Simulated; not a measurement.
# Cl2N2Zr2, r2SCAN: a self-consistent calculation at fixed positions

Program: an electronic-structure code (development build), plane waves with its own PAW datasets. The cell is strained, with displaced atoms. It was generated, and needn't be a real material.

## Input

Lengths are in Å, energies in eV and positions fractional. Keys for the starting density, mixing and convergence are left out.

```yaml
crystal:
  lattice:
    - [1.834987, 3.223003, 0.012848]
    - [-1.752356, 3.175296, 0.05238]
    - [-0.128724, -2.03638, 9.331174]
  atoms:
    - { symbol: Cl, position: [0.397261, 0.402585, 0.155402] }
    - { symbol: Cl, position: [0.583213, 0.622926, 0.840498] }
    - { symbol: "N", position: [0.1814, 0.199417, 0.614607] }
    - { symbol: "N", position: [0.800985, 0.75607, 0.389051] }
    - { symbol: Zr, position: [0.138712, 0.088594, 0.359157] }
    - { symbol: Zr, position: [0.872658, 0.888404, 0.669695] }
kpoints:
  mp_grid: { grid: [6, 6, 2], shift: [0.0, 0.5, 0.5] }
magnetization:
  spin_polarized: false
scf:
  occupations: { method: fermi_dirac }
  lower_state_search: "off"
hamiltonian:
  pseudopotentials: { kind: paw }
  xc: r2scan
basis:
  ecutwfc: 500
```

## Result

- Free energy: -11338.4631 eV per cell, -1889.7439 eV per atom (its zero depends on the PAW datasets)
- Energy extrapolated to zero smearing: -11338.4631 eV per cell
- Valence electrons: 48
- k-points at the start of the run: 36
- Spin: not polarised

Electrons near each atom are the smooth valence density's integral over a sphere (radii in Å: Cl 1.28, N 1.02, Zr 1.40). The spheres may overlap, only waves up to 11 Å⁻¹ are summed, and the values aren't ionic charges.

| Atom | Electrons |
|---|---|
| Cl 1 | 6.25 |
| Cl 2 | 6.32 |
| N 3 | 4.99 |
| N 4 | 5.01 |
| Zr 5 | 10.13 |
| Zr 6 | 10.06 |

Long-wave Fourier components of the smooth valence density, as the integral over the cell of the density times exp(-iG·r), in electrons:

| h k l | d, Å | Re | Im |
|---|---|---|---|
| 0 0 1 | 9.350 | -12.3 | 1.21 |
| 0 0 2 | 4.675 | -8.96 | 0.88 |
| 1 1 -1 | 3.170 | 6.73 | 1.83 |
| 1 0 0 | 3.141 | 4.66 | -0.52 |
| 1 1 0 | 3.132 | -2.73 | -1.24 |
| 0 0 3 | 3.117 | 8.09 | -3.72 |
| 1 0 -1 | 3.092 | -3.59 | -0.29 |
| 0 1 0 | 3.084 | 5.34 | 1.35 |
| 0 1 -1 | 3.002 | -4.35 | -0.87 |
| 1 1 -2 | 2.887 | -14.5 | -1.46 |
| 1 0 1 | 2.874 | -14.7 | 1.02 |
| 0 1 1 | 2.861 | -13.2 | 1.04 |
| 1 1 1 | 2.804 | 3.18 | 1.70 |
| 1 0 -2 | 2.767 | 1.89 | -0.74 |

This state isn't known to be the ground state.
